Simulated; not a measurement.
# IrO6Ba2Sr, r2SCAN: a self-consistent calculation at fixed positions

Program: an electronic-structure code (development build), plane waves with its own PAW datasets. The cell is a slab in vacuum. It was generated, and needn't be a real material.

## Input

Lengths are in Å, energies in eV and positions fractional. Keys for the starting density, mixing and convergence are left out.

```yaml
crystal:
  lattice:
    - [8.650568, 0.0, 0.0]
    - [-0.279976, -5.927892, 0.0]
    - [0.0, 0.0, 18.61113061]
  atoms:
    - { symbol: Ir, position: [0.096985, 0.403896, 0.54084088] }
    - { symbol: O, position: [0.61417, 0.125138, 0.45671594] }
    - { symbol: O, position: [0.10896, 0.623342, 0.46971111] }
    - { symbol: O, position: [0.326152, 0.398453, 0.54194727] }
    - { symbol: O, position: [0.102397, 0.167988, 0.47450625] }
    - { symbol: O, position: [0.885666, 0.403827, 0.54328406] }
    - { symbol: O, position: [0.612295, 0.675792, 0.46113128] }
    - { symbol: Ba, position: [0.857892, 0.896037, 0.54188515] }
    - { symbol: Ba, position: [0.349933, 0.890445, 0.54194727] }
    - { symbol: Sr, position: [0.604853, 0.399705, 0.54019922] }
kpoints:
  mp_grid: { grid: [2, 3, 1], shift: [0.5, 0.0, 0.0] }
magnetization:
  spin_polarized: false
scf:
  occupations: { method: fermi_dirac }
  lower_state_search: "off"
hamiltonian:
  pseudopotentials: { kind: paw }
  xc: r2scan
efield:
  axis: 3
  dipole_correction: true
  amplitude: -0.06
basis:
  ecutwfc: 500
```

## Result

- Free energy: -30837.6150 eV per cell, -3083.7615 eV per atom (its zero depends on the PAW datasets)
- Energy extrapolated to zero smearing: -30837.4190 eV per cell
- Valence electrons: 83
- k-points at the start of the run: 3
- Spin: not polarised

Electrons near each atom are the smooth valence density's integral over a sphere (radii in Å: Ir 1.40, O 0.95, Ba 1.40, Sr 1.40). The spheres may overlap, only waves up to 11 Å⁻¹ are summed, and the values aren't ionic charges.

| Atom | Electrons |
|---|---|
| Ir 1 | 16.67 |
| O 2 | 5.38 |
| O 3 | 5.56 |
| O 4 | 5.61 |
| O 5 | 5.56 |
| O 6 | 5.71 |
| O 7 | 5.42 |
| Ba 8 | 7.30 |
| Ba 9 | 7.29 |
| Sr 10 | 8.32 |

Long-wave Fourier components of the smooth valence density, as its integral over the cell times exp(-iG·r), in electrons:

| h k l | d, Å | Re | Im |
|---|---|---|---|
| 0 0 1 | 18.611 | -79.0 | 9.28 |
| 0 0 2 | 9.306 | 68.1 | -16.5 |
| 1 0 0 | 8.641 | 8.16 | -4.71 |
| 1 0 1 | 7.837 | -5.76 | 7.51 |
| 1 0 -1 | 7.837 | -10.1 | 1.73 |
| 1 0 2 | 6.332 | 3.31 | -9.65 |
| 1 0 -2 | 6.332 | 11.3 | 0.92 |
| 0 0 3 | 6.204 | -52.6 | 20.5 |
| 0 1 0 | 5.928 | -16.4 | -10.7 |
| 0 1 1 | 5.648 | 18.6 | 5.80 |
| 0 1 -1 | 5.648 | 12.8 | 14.8 |
| 1 0 3 | 5.039 | -1.21 | 10.8 |
| 1 0 -3 | 5.039 | -11.5 | -2.82 |
| 0 1 2 | 5.000 | -19.3 | -0.66 |

This state isn't known to be the ground state.
